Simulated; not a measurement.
# Mn3ZnNPt2Si3, PBE: a self-consistent calculation at fixed positions

Program: an electronic-structure code (development build), plane waves with its own PAW datasets. The cell is a stack of two films. It was generated, and needn't be a real material.

## Input

Lengths are in Å, energies in eV and positions fractional. Keys for the starting density, mixing and convergence are left out.

```yaml
crystal:
  lattice:
    - [3.860256, -0.01234, -0.022963]
    - [-0.01234, 3.947721, 0.015578]
    - [-0.055329, 0.037536, 9.479307]
  atoms:
    - { symbol: Mn, position: [0.563512, 0.695041, 0.301457] }
    - { symbol: Mn, position: [0.06635, 0.681622, 0.101823] }
    - { symbol: Mn, position: [0.568395, 0.188381, 0.102071] }
    - { symbol: Zn, position: [0.060514, 0.196902, 0.304508] }
    - { symbol: "N", position: [0.564493, 0.694532, 0.105124] }
    - { symbol: Pt, position: [0.55275, 0.34705, 0.65176] }
    - { symbol: Pt, position: [0.063562, 0.853799, 0.650102] }
    - { symbol: Si, position: [0.057403, 0.349581, 0.519496] }
    - { symbol: Si, position: [0.559353, 0.846744, 0.778004] }
    - { symbol: Si, position: [0.052768, 0.334487, 0.90892] }
kpoints:
  mp_grid: { grid: [5, 5, 2], shift: [0.0, 0.0, 0.5] }
magnetization:
  spin_polarized: false
scf:
  occupations: { method: fermi_dirac }
  lower_state_search: "off"
hamiltonian:
  pseudopotentials: { kind: paw }
  xc: pbe
basis:
  ecutwfc: 420
```

## Result

- Free energy: -42350.4624 eV per cell, -4235.0462 eV per atom (its zero depends on the PAW datasets)
- Energy extrapolated to zero smearing: -42350.2739 eV per cell
- Valence electrons: 110
- k-points at the start of the run: 25
- Spin: not polarised

Electrons near each atom are the smooth valence density's integral over a sphere (radii in Å: Mn 1.40, Zn 1.40, N 1.02, Pt 1.40, Si 1.40). The spheres may overlap, only waves up to 11 Å⁻¹ are summed, and the values aren't ionic charges.

| Atom | Electrons |
|---|---|
| Mn 1 | 14.58 |
| Mn 2 | 15.09 |
| Mn 3 | 14.85 |
| Zn 4 | 11.60 |
| N 5 | 5.07 |
| Pt 6 | 17.55 |
| Pt 7 | 17.55 |
| Si 8 | 4.35 |
| Si 9 | 4.17 |
| Si 10 | 3.14 |

Long-wave Fourier components of the smooth valence density, as its integral over the cell times exp(-iG·r), in electrons:

| h k l | d, Å | Re | Im |
|---|---|---|---|
| 0 0 1 | 9.479 | -1.33 | -11.1 |
| 0 0 2 | 4.739 | -17.9 | -39.5 |
| 0 1 0 | 3.948 | -3.24 | 3.66 |
| 1 0 0 | 3.860 | -4.10 | 1.30 |
| 0 1 1 | 3.654 | 2.83 | 5.34 |
| 0 1 -1 | 3.634 | -4.99 | 0.14 |
| 1 0 -1 | 3.590 | -4.99 | -1.42 |
| 1 0 1 | 3.560 | -0.25 | 4.90 |
| 0 0 3 | 3.159 | 27.3 | -5.43 |
| 0 1 2 | 3.045 | 1.00 | -2.23 |
| 0 1 -2 | 3.022 | -3.34 | -3.40 |
| 1 0 -2 | 3.010 | 3.24 | -3.89 |
| 1 0 2 | 2.976 | 3.86 | 1.43 |
| 1 -1 0 | 2.768 | 4.11 | -14.7 |

This state isn't known to be the ground state.
